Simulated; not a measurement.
# Pr2Rh2K2O6, r2SCAN: a self-consistent calculation at fixed positions

Program: an electronic-structure code (development build), plane waves with its own PAW datasets. The cell is a known structure type with other elements put in, then strained and with its atoms displaced. It was generated, and needn't be a real material.

## Input

Lengths are in Å, energies in eV and positions fractional. Keys for the starting density, mixing and convergence are left out.

```yaml
crystal:
  lattice:
    - [-0.001051, 4.188862, -0.049543]
    - [6.920712, -2.096192, -0.139667]
    - [2.192463, 0.088738, -7.022043]
  atoms:
    - { symbol: Pr, position: [0.662059, 0.301722, 0.923876] }
    - { symbol: Pr, position: [0.356893, 0.702414, 0.081252] }
    - { symbol: Rh, position: [0.00923, 0.017216, 0.226494] }
    - { symbol: Rh, position: [0.996259, 0.98533, 0.777213] }
    - { symbol: K, position: [0.353197, 0.713103, 0.565934] }
    - { symbol: K, position: [0.640282, 0.285906, 0.435833] }
    - { symbol: O, position: [0.819574, 0.662527, 0.868422] }
    - { symbol: O, position: [0.162348, 0.327141, 0.13033] }
    - { symbol: O, position: [0.49002, 0.985843, 0.803608] }
    - { symbol: O, position: [0.510044, 0.014848, 0.198479] }
    - { symbol: O, position: [0.149686, 0.304841, 0.718077] }
    - { symbol: O, position: [0.852602, 0.697351, 0.281031] }
kpoints:
  mp_grid: { grid: [5, 3, 3], shift: [0.5, 0.0, 0.0] }
magnetization:
  spin_polarized: false
scf:
  occupations: { method: fermi_dirac, width: 0.0237 }
  lower_state_search: standard
hamiltonian:
  pseudopotentials: { kind: paw }
  xc: r2scan
basis:
  ecutwfc: 500
```

## Result

- Free energy: -33230.8873 eV per cell, -2769.2406 eV per atom (its zero depends on the PAW datasets)
- Energy extrapolated to zero smearing: -33230.8668 eV per cell
- Valence electrons: 114
- k-points at the start of the run: 23
- Spin: not polarised

Electrons near each atom are the smooth valence density's integral over a sphere (radii in Å: Pr 1.40, Rh 1.40, K 1.40, O 0.95). The spheres may overlap, only waves up to 11 Å⁻¹ are summed, and the values aren't ionic charges.

| Atom | Electrons |
|---|---|
| Pr 1 | 10.29 |
| Pr 2 | 10.28 |
| Rh 3 | 16.27 |
| Rh 4 | 16.21 |
| K 5 | 7.86 |
| K 6 | 7.86 |
| O 7 | 5.61 |
| O 8 | 5.63 |
| O 9 | 5.67 |
| O 10 | 5.67 |
| O 11 | 5.59 |
| O 12 | 5.59 |

Long-wave Fourier components of the smooth valence density, as its integral over the cell times exp(-iG·r), in electrons:

| h k l | d, Å | Re | Im |
|---|---|---|---|
| 0 0 1 | 6.966 | 18.7 | -0.27 |
| 0 1 0 | 6.556 | 22.4 | -0.34 |
| 0 1 1 | 5.790 | 5.58 | -0.61 |
| 0 1 -1 | 4.155 | 1.20 | 0.26 |
| 1 -1 0 | 3.999 | 9.86 | 0.17 |
| 1 0 0 | 3.980 | 10.1 | 0.18 |
| 1 0 1 | 3.651 | 1.65 | 0.82 |
| 0 1 2 | 3.590 | -25.4 | 0.08 |
| 1 -1 -1 | 3.585 | 1.67 | 0.52 |
| 0 0 2 | 3.483 | -24.6 | 0.25 |
| 0 2 1 | 3.418 | -3.04 | 0.82 |
| 1 -1 1 | 3.362 | 3.08 | 0.32 |
| 1 0 -1 | 3.289 | 2.71 | 0.68 |
| 0 2 0 | 3.278 | -0.46 | -0.41 |

This state isn't known to be the ground state.
